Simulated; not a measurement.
# CdIn2Te4, r2SCAN: a self-consistent calculation at fixed positions

Program: an electronic-structure code (development build), plane waves with its own PAW datasets. The cell is strained, with displaced atoms. It was generated, and needn't be a real material.

## Input

Lengths are in Å, energies in eV and positions fractional. Keys for the starting density, mixing and convergence are left out.

```yaml
crystal:
  lattice:
    - [-0.243811, 6.123871, -0.183269]
    - [6.404571, -0.243811, 0.201147]
    - [2.879379, 3.123166, -6.300992]
  atoms:
    - { symbol: Cd, position: [0.008967, 0.002601, 0.996972] }
    - { symbol: In, position: [0.495857, 0.503488, 0.994615] }
    - { symbol: In, position: [0.751123, 0.23686, 0.503846] }
    - { symbol: Te, position: [0.363765, 0.38066, 0.741555] }
    - { symbol: Te, position: [0.602176, 0.104569, 0.272583] }
    - { symbol: Te, position: [0.893613, 0.883312, 0.721806] }
    - { symbol: Te, position: [0.130511, 0.61857, 0.263806] }
kpoints:
  mp_grid: { grid: [4, 3, 3], shift: [0.5, 0.5, 0.0] }
magnetization:
  spin_polarized: false
scf:
  occupations: { method: fermi_dirac, width: 0.015 }
  lower_state_search: "off"
hamiltonian:
  pseudopotentials: { kind: paw }
  xc: r2scan
basis:
  ecutwfc: 500
```

## Result

- Free energy: -47473.9248 eV per cell, -6781.9893 eV per atom (its zero depends on the PAW datasets)
- Energy extrapolated to zero smearing: -47473.9248 eV per cell
- Valence electrons: 110
- k-points at the start of the run: 18
- Spin: not polarised

Electrons near each atom are the smooth valence density's integral over a sphere (radii in Å: Cd 1.40, In 1.40, Te 1.40). The spheres may overlap, only waves up to 11 Å⁻¹ are summed, and the values aren't ionic charges.

| Atom | Electrons |
|---|---|
| Cd 1 | 18.78 |
| In 2 | 11.47 |
| In 3 | 11.56 |
| Te 4 | 14.24 |
| Te 5 | 14.18 |
| Te 6 | 14.19 |
| Te 7 | 14.20 |

Long-wave Fourier components of the smooth valence density, as its integral over the cell times exp(-iG·r), in electrons:

| h k l | d, Å | Re | Im |
|---|---|---|---|
| 0 0 1 | 6.293 | 11.6 | 0.91 |
| 0 1 0 | 5.834 | 8.63 | -10.1 |
| 1 0 1 | 5.615 | 5.92 | -10.1 |
| 0 1 1 | 5.559 | 5.50 | 9.14 |
| 1 0 0 | 5.376 | 6.95 | 5.73 |
| 1 -1 0 | 4.586 | 16.3 | 1.98 |
| 1 1 1 | 4.254 | 15.8 | -1.57 |
| 1 -1 1 | 3.865 | 33.7 | 44.5 |
| 0 1 -1 | 3.606 | 2.88 | 8.34 |
| 1 -1 -1 | 3.566 | 31.8 | -44.0 |
| 1 0 2 | 3.550 | 7.98 | 7.39 |
| 1 1 0 | 3.526 | 30.3 | 41.9 |
| 1 1 2 | 3.522 | 33.4 | -42.0 |
| 0 1 2 | 3.413 | 8.72 | -9.46 |

This state isn't known to be the ground state.
